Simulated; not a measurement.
# Co2Sn2Sr2GaS2Cr, r2SCAN: a self-consistent calculation at fixed positions

Program: an electronic-structure code (development build), plane waves with its own PAW datasets. The cell is a stack of two films. It was generated, and needn't be a real material.

## Input

Lengths are in Å, energies in eV and positions fractional. Keys for the starting density, mixing and convergence are left out.

```yaml
crystal:
  lattice:
    - [3.999686, -0.005896, -0.002235]
    - [-0.011551, 7.824578, 0.006058]
    - [-0.00476, 0.006585, 8.526242]
  atoms:
    - { symbol: Co, position: [0.809357, 0.950822, 0.157735] }
    - { symbol: Co, position: [0.300673, 0.945827, 0.46278] }
    - { symbol: Sn, position: [0.320283, 0.617342, 0.15126] }
    - { symbol: Sn, position: [0.821778, 0.282255, 0.455055] }
    - { symbol: Sr, position: [0.326752, 0.153091, 0.157936] }
    - { symbol: Sr, position: [0.818283, 0.739384, 0.457813] }
    - { symbol: Ga, position: [0.10446, 0.607288, 0.889122] }
    - { symbol: S, position: [0.598139, 0.29742, 0.861525] }
    - { symbol: Cr, position: [0.091241, 0.218564, 0.722842] }
    - { symbol: S, position: [0.086997, 0.975813, 0.837506] }
kpoints:
  mp_grid: { grid: [5, 3, 2], shift: [0.5, 0.5, 0.0] }
magnetization:
  spin_polarized: false
scf:
  occupations: { method: cold, width: 0.0317 }
  lower_state_search: "off"
hamiltonian:
  pseudopotentials: { kind: paw }
  xc: r2scan
basis:
  ecutwfc: 500
```

## Result

- Free energy: -38428.1841 eV per cell, -3842.8184 eV per atom (its zero depends on the PAW datasets)
- Energy extrapolated to zero smearing: -38428.1848 eV per cell
- Valence electrons: 121
- k-points at the start of the run: 16
- Spin: not polarised

Electrons near each atom are the smooth valence density's integral over a sphere (radii in Å: Co 1.39, Sn 1.40, Sr 1.40, Ga 1.40, S 1.32, Cr 1.40). The spheres may overlap, only waves up to 11 Å⁻¹ are summed, and the values aren't ionic charges.

| Atom | Electrons |
|---|---|
| Co 1 | 16.28 |
| Co 2 | 16.28 |
| Sn 3 | 12.22 |
| Sn 4 | 12.18 |
| Sr 5 | 8.24 |
| Sr 6 | 8.21 |
| Ga 7 | 11.78 |
| S 8 | 5.30 |
| Cr 9 | 13.41 |
| S 10 | 5.27 |

Long-wave Fourier components of the smooth valence density, as its integral over the cell times exp(-iG·r), in electrons:

| h k l | d, Å | Re | Im |
|---|---|---|---|
| 0 0 1 | 8.526 | -1.98 | -11.6 |
| 0 1 0 | 7.824 | 20.0 | -1.57 |
| 0 1 1 | 5.769 | 3.58 | -4.67 |
| 0 1 -1 | 5.761 | -27.2 | 19.4 |
| 0 0 2 | 4.263 | 4.11 | 0.77 |
| 1 0 0 | 4.000 | 18.0 | -12.1 |
| 0 2 0 | 3.912 | -0.81 | -6.21 |
| 0 1 2 | 3.746 | -0.59 | 0.45 |
| 0 1 -2 | 3.741 | 1.79 | 20.4 |
| 1 0 -1 | 3.623 | -8.63 | -18.8 |
| 1 0 1 | 3.619 | 10.8 | 10.2 |
| 1 -1 0 | 3.566 | -5.35 | 5.36 |
| 0 2 1 | 3.558 | 17.3 | -34.5 |
| 1 1 0 | 3.557 | 6.29 | -0.15 |

This state isn't known to be the ground state.
